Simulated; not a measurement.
# K4Se6Ge2, r2SCAN: a self-consistent calculation at fixed positions

Program: an electronic-structure code (development build), plane waves with its own PAW datasets. The cell is a known structure type with other elements put in, then strained and with its atoms displaced. It was generated, and needn't be a real material.

## Input

Lengths are in Å, energies in eV and positions fractional. Keys for the starting density, mixing and convergence are left out.

```yaml
crystal:
  lattice:
    - [-0.005678, 7.175844, 0.044244]
    - [6.998153, -3.593448, 0.082432]
    - [-1.43721, 3.537866, -8.058948]
  atoms:
    - { symbol: K, position: [0.821154, 0.429431, 0.811199] }
    - { symbol: K, position: [0.189285, 0.565109, 0.189105] }
    - { symbol: Se, position: [0.104085, 0.808178, 0.597303] }
    - { symbol: Se, position: [0.880266, 0.184849, 0.408661] }
    - { symbol: Ge, position: [0.116852, 0.047251, 0.821119] }
    - { symbol: Ge, position: [0.892131, 0.955961, 0.186279] }
    - { symbol: Se, position: [0.28679, 0.998622, 0.99471] }
    - { symbol: Se, position: [0.704283, 0.995882, 0.007743] }
    - { symbol: K, position: [0.584083, 0.795501, 0.623453] }
    - { symbol: K, position: [0.411578, 0.192312, 0.371203] }
    - { symbol: Se, position: [0.290871, 0.366421, 0.782573] }
    - { symbol: Se, position: [0.693607, 0.619677, 0.220063] }
kpoints:
  mp_grid: { grid: [3, 3, 3], shift: [0.5, 0.0, 0.5] }
magnetization:
  spin_polarized: false
scf:
  occupations: { method: cold, width: 0.195 }
  lower_state_search: "off"
hamiltonian:
  pseudopotentials: { kind: paw }
  xc: r2scan
basis:
  ecutwfc: 500
```

## Result

- Free energy: -47655.8361 eV per cell, -3971.3197 eV per atom (its zero depends on the PAW datasets)
- Energy extrapolated to zero smearing: -47655.8361 eV per cell
- Valence electrons: 160
- k-points at the start of the run: 14
- Spin: not polarised

Electrons near each atom are the smooth valence density's integral over a sphere (radii in Å: K 1.40, Se 1.40, Ge 1.40). The spheres may overlap, only waves up to 11 Å⁻¹ are summed, and the values aren't ionic charges.

| Atom | Electrons |
|---|---|
| K 1 | 7.79 |
| K 2 | 7.79 |
| Se 3 | 15.11 |
| Se 4 | 15.15 |
| Ge 5 | 13.03 |
| Ge 6 | 13.00 |
| Se 7 | 14.98 |
| Se 8 | 14.94 |
| K 9 | 7.79 |
| K 10 | 7.78 |
| Se 11 | 15.06 |
| Se 12 | 15.00 |

Long-wave Fourier components of the smooth valence density, as its integral over the cell times exp(-iG·r), in electrons:

| h k l | d, Å | Re | Im |
|---|---|---|---|
| 0 0 1 | 8.058 | 16.4 | -0.26 |
| 0 1 0 | 6.869 | 35.1 | -0.42 |
| 1 0 0 | 6.118 | 18.1 | -0.40 |
| 1 -1 1 | 6.086 | 20.0 | -0.68 |
| 0 1 -1 | 5.798 | 9.62 | -0.34 |
| 1 -1 0 | 5.775 | 24.4 | -0.11 |
| 1 0 1 | 5.719 | 26.6 | 0.05 |
| 0 1 1 | 4.798 | 23.2 | -0.44 |
| 1 0 -1 | 4.317 | -41.0 | -3.95 |
| 1 -1 2 | 4.271 | -38.2 | 0.50 |
| 0 0 2 | 4.029 | -12.0 | 0.32 |
| 1 -1 -1 | 3.960 | -2.89 | 0.00 |
| 1 0 2 | 3.915 | -1.47 | 1.08 |
| 1 -2 1 | 3.898 | 7.14 | 0.38 |

This state isn't known to be the ground state.
